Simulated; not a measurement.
# SmBi2YO4, r2SCAN +U: a self-consistent calculation at fixed positions

Program: an electronic-structure code (development build), plane waves with its own PAW datasets. The cell is a known structure type with other elements put in, then strained and with its atoms displaced. It was generated, and needn't be a real material.

## Input

Lengths are in Å, energies in eV and positions fractional. Keys for the starting density, mixing and convergence are left out.

```yaml
crystal:
  lattice:
    - [3.816392, -0.01256, 0.003368]
    - [-0.01256, 3.820095, 0.005065]
    - [0.007924, 0.011916, 8.968224]
  atoms:
    - { symbol: Sm, position: [0.023768, 0.845686, 0.498059] }
    - { symbol: Bi, position: [0.501861, 0.497305, 0.724038] }
    - { symbol: Bi, position: [0.541638, 0.561424, 0.288281] }
    - { symbol: "Y", position: [0.003687, 0.978676, 0.988377] }
    - { symbol: O, position: [0.410901, 0.020629, 0.844295] }
    - { symbol: O, position: [0.966676, 0.544513, 0.867489] }
    - { symbol: O, position: [0.453459, 0.962441, 0.192905] }
    - { symbol: O, position: [0.957656, 0.555807, 0.180043] }
  symmetry: { detect: false, time_reversal: true }
kpoints:
  mp_grid: { grid: [5, 5, 2], shift: [0.0, 0.5, 0.5] }
magnetization:
  spin_polarized: true
scf:
  occupations: { method: fermi_dirac }
  lower_state_search: "off"
hamiltonian:
  pseudopotentials: { kind: paw }
  xc: r2scan
  hubbard:
    projectors: all-electron-ortho-atomic
    sites: [{ species: Sm, l: f, u: 4.04, j: 0.78 }]
basis:
  ecutwfc: 500
```

## Result

- Free energy: -39212.7050 eV per cell, -4901.5881 eV per atom (its zero depends on the PAW datasets)
- Energy extrapolated to zero smearing: -39212.6559 eV per cell
- Valence electrons: 81
- k-points at the start of the run: 25
- Spin: collinear, with every site's spin moment under 0.01 μB

Electrons near each atom are the smooth valence density's integral over a sphere (radii in Å: Sm 1.40, Bi 1.40, Y 1.40, O 0.95). The spheres may overlap, only waves up to 11 Å⁻¹ are summed, and the values aren't ionic charges.

| Atom | Electrons |
|---|---|
| Sm 1 | 14.03 |
| Bi 2 | 12.91 |
| Bi 3 | 13.81 |
| Y 4 | 9.24 |
| O 5 | 5.81 |
| O 6 | 5.81 |
| O 7 | 5.90 |
| O 8 | 5.85 |

Eigenvalues of the Hubbard occupation matrices (spin up; spin down):

- Sm 1 4f: 0.00 0.00 0.00 0.00 0.98 0.98 0.98; 0.00 0.00 0.00 0.00 0.97 0.98 0.99

Long-wave Fourier components of the smooth valence density, as its integral over the cell times exp(-iG·r), in electrons:

| h k l | d, Å | Re | Im |
|---|---|---|---|
| 0 0 1 | 8.968 | 1.33 | -0.80 |
| 0 0 2 | 4.484 | -10.4 | 5.47 |
| 0 1 0 | 3.820 | -5.85 | 16.9 |
| 1 0 0 | 3.816 | -1.15 | -0.91 |
| 0 1 1 | 3.518 | 9.02 | -6.82 |
| 1 0 1 | 3.514 | 4.70 | 0.21 |
| 0 1 -1 | 3.511 | -2.27 | -6.39 |
| 1 0 -1 | 3.509 | -2.12 | -0.09 |
| 0 0 3 | 2.989 | -11.3 | 6.82 |
| 0 1 2 | 2.912 | 20.9 | 3.96 |
| 1 0 2 | 2.909 | 29.2 | -1.84 |
| 0 1 -2 | 2.904 | 21.9 | 3.55 |
| 1 0 -2 | 2.904 | 28.1 | -2.30 |
| 1 -1 0 | 2.709 | 7.24 | -14.5 |

This state isn't known to be the ground state. An open f shell has many self-consistent states, and a run often ends in a higher one.
